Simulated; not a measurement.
# Y4Na4O8, r2SCAN: a self-consistent calculation at fixed positions

Program: an electronic-structure code (development build), plane waves with its own PAW datasets. The cell matches entry 2106965 of the Crystallography Open Database, at 1.011 times its volume per atom.

## Input

Lengths are in Å, energies in eV and positions fractional. Keys for the starting density, mixing and convergence are left out.

```yaml
crystal:
  lattice:
    - [-0.069991, 6.613742, 3.321142]
    - [4.943004, 0.0, 3.321142]
    - [5.082987, 0.0, -3.321142]
  atoms:
    - { symbol: "Y", position: [0.624, 0.688, 0.062] }
    - { symbol: "Y", position: [0.376, 0.312, 0.938] }
    - { symbol: Na, position: [0.124, 0.438, 0.312] }
    - { symbol: Na, position: [0.876, 0.562, 0.688] }
    - { symbol: "Y", position: [0.092, 0.954, 0.796] }
    - { symbol: "Y", position: [0.908, 0.046, 0.204] }
    - { symbol: O, position: [0.624, 0.938, 0.272] }
    - { symbol: O, position: [0.624, 0.438, 0.852] }
    - { symbol: O, position: [0.376, 0.062, 0.728] }
    - { symbol: O, position: [0.376, 0.562, 0.148] }
    - { symbol: Na, position: [0.624, 0.188, 0.562] }
    - { symbol: Na, position: [0.376, 0.812, 0.438] }
    - { symbol: O, position: [0.125, 0.1685, 0.0435] }
    - { symbol: O, position: [0.125, 0.7065, 0.5815] }
    - { symbol: O, position: [0.875, 0.8315, 0.9565] }
    - { symbol: O, position: [0.875, 0.2935, 0.4185] }
kpoints:
  mp_grid: { grid: [3, 4, 4], shift: [0.0, 0.0, 0.0] }
magnetization:
  spin_polarized: false
scf:
  occupations: { method: fermi_dirac }
  lower_state_search: "off"
hamiltonian:
  pseudopotentials: { kind: paw }
  xc: r2scan
basis:
  ecutwfc: 500
```

## Result

- Free energy: -25969.6799 eV per cell, -1623.1050 eV per atom (its zero depends on the PAW datasets)
- Energy extrapolated to zero smearing: -25969.6799 eV per cell
- Valence electrons: 128
- k-points at the start of the run: 26
- Spin: not polarised

Electrons near each atom are the smooth valence density's integral over a sphere (radii in Å: Y 1.40, Na 1.40, O 0.95). The spheres may overlap, only waves up to 11 Å⁻¹ are summed, and the values aren't ionic charges.

| Atom | Electrons |
|---|---|
| Y 1 | 9.03 |
| Y 2 | 9.03 |
| Na 3 | 8.43 |
| Na 4 | 8.43 |
| Y 5 | 9.04 |
| Y 6 | 9.04 |
| O 7 | 5.70 |
| O 8 | 5.70 |
| O 9 | 5.70 |
| O 10 | 5.70 |
| Na 11 | 8.42 |
| Na 12 | 8.42 |
| O 13 | 5.74 |
| O 14 | 5.73 |
| O 15 | 5.74 |
| O 16 | 5.73 |

Long-wave Fourier components of the smooth valence density, as its integral over the cell times exp(-iG·r), in electrons:

| h k l | d, Å | Re | Im |
|---|---|---|---|
| 1 0 0 | 6.614 | 2.07 | 0.00 |
| 0 0 1 | 5.150 | 5.27 | 0.00 |
| 1 0 -1 | 5.150 | -5.27 | 0.00 |
| 0 1 0 | 5.066 | 3.20 | 0.00 |
| 1 1 0 | 5.066 | 3.20 | 0.00 |
| 1 -1 -1 | 3.994 | 2.20 | 0.00 |
| 1 1 1 | 3.994 | -2.20 | 0.00 |
| 1 0 1 | 3.462 | -2.70 | 0.00 |
| 2 0 -1 | 3.462 | 2.70 | 0.00 |
| 1 -1 0 | 3.436 | 1.39 | 0.00 |
| 2 1 0 | 3.436 | 1.39 | 0.00 |
| 2 0 0 | 3.307 | 5.48 | 0.00 |
| 0 1 -1 | 2.968 | -1.15 | 0.00 |
| 2 1 -1 | 2.968 | 1.15 | 0.00 |

This state isn't known to be the ground state.
